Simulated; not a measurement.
# S2KTi, PBE: a self-consistent calculation at fixed positions

Program: an electronic-structure code (development build), plane waves with its own PAW datasets. The cell is a known structure type with other elements put in, then strained and with its atoms displaced. It was generated, and needn't be a real material.

## Input

Lengths are in Å, energies in eV and positions fractional. Keys for the starting density, mixing and convergence are left out.

```yaml
crystal:
  lattice:
    - [3.60836, -0.026514, -0.009045]
    - [-1.827142, 3.176935, 0.024764]
    - [-0.002325, -2.063549, 7.12654]
  atoms:
    - { symbol: S, position: [0.294053, 0.566415, 0.843437] }
    - { symbol: S, position: [0.74293, 0.448158, 0.170939] }
    - { symbol: K, position: [0.482414, 0.998766, 0.504355] }
    - { symbol: Ti, position: [0.022364, 0.005679, 0.998243] }
kpoints:
  mp_grid: { grid: [6, 6, 3], shift: [0.0, 0.0, 0.0] }
magnetization:
  spin_polarized: false
scf:
  occupations: { method: fermi_dirac }
  lower_state_search: "off"
hamiltonian:
  pseudopotentials: { kind: paw }
  xc: pbe
basis:
  ecutwfc: 420
```

## Result

- Free energy: -5846.4805 eV per cell, -1461.6201 eV per atom (its zero depends on the PAW datasets)
- Energy extrapolated to zero smearing: -5846.4255 eV per cell
- Valence electrons: 33
- k-points at the start of the run: 56
- Spin: not polarised

Electrons near each atom are the smooth valence density's integral over a sphere (radii in Å: S 1.32, K 1.40, Ti 1.40). The spheres may overlap, only waves up to 11 Å⁻¹ are summed, and the values aren't ionic charges.

| Atom | Electrons |
|---|---|
| S 1 | 5.57 |
| S 2 | 5.50 |
| K 3 | 7.88 |
| Ti 4 | 11.22 |

Long-wave Fourier components of the smooth valence density, as its integral over the cell times exp(-iG·r), in electrons:

| h k l | d, Å | Re | Im |
|---|---|---|---|
| 0 0 1 | 7.139 | 8.35 | 0.07 |
| 0 0 2 | 3.570 | 10.6 | 0.16 |
| 1 -1 0 | 3.125 | 1.06 | -1.24 |
| 0 1 -1 | 3.123 | 1.30 | -0.54 |
| 1 0 0 | 3.083 | 1.32 | -1.52 |
| 0 1 0 | 3.044 | 7.34 | 0.01 |
| 1 -1 1 | 3.017 | 7.25 | 0.29 |
| 1 0 -1 | 2.989 | 7.23 | -0.06 |
| 1 -1 -1 | 2.730 | 14.6 | -0.26 |
| 0 1 -2 | 2.708 | 14.6 | 0.06 |
| 1 0 1 | 2.695 | 14.4 | -1.03 |
| 0 1 1 | 2.560 | -0.97 | 0.20 |
| 1 -1 2 | 2.527 | -0.78 | -0.27 |
| 1 0 -2 | 2.517 | -0.91 | -1.63 |

This state isn't known to be the ground state.
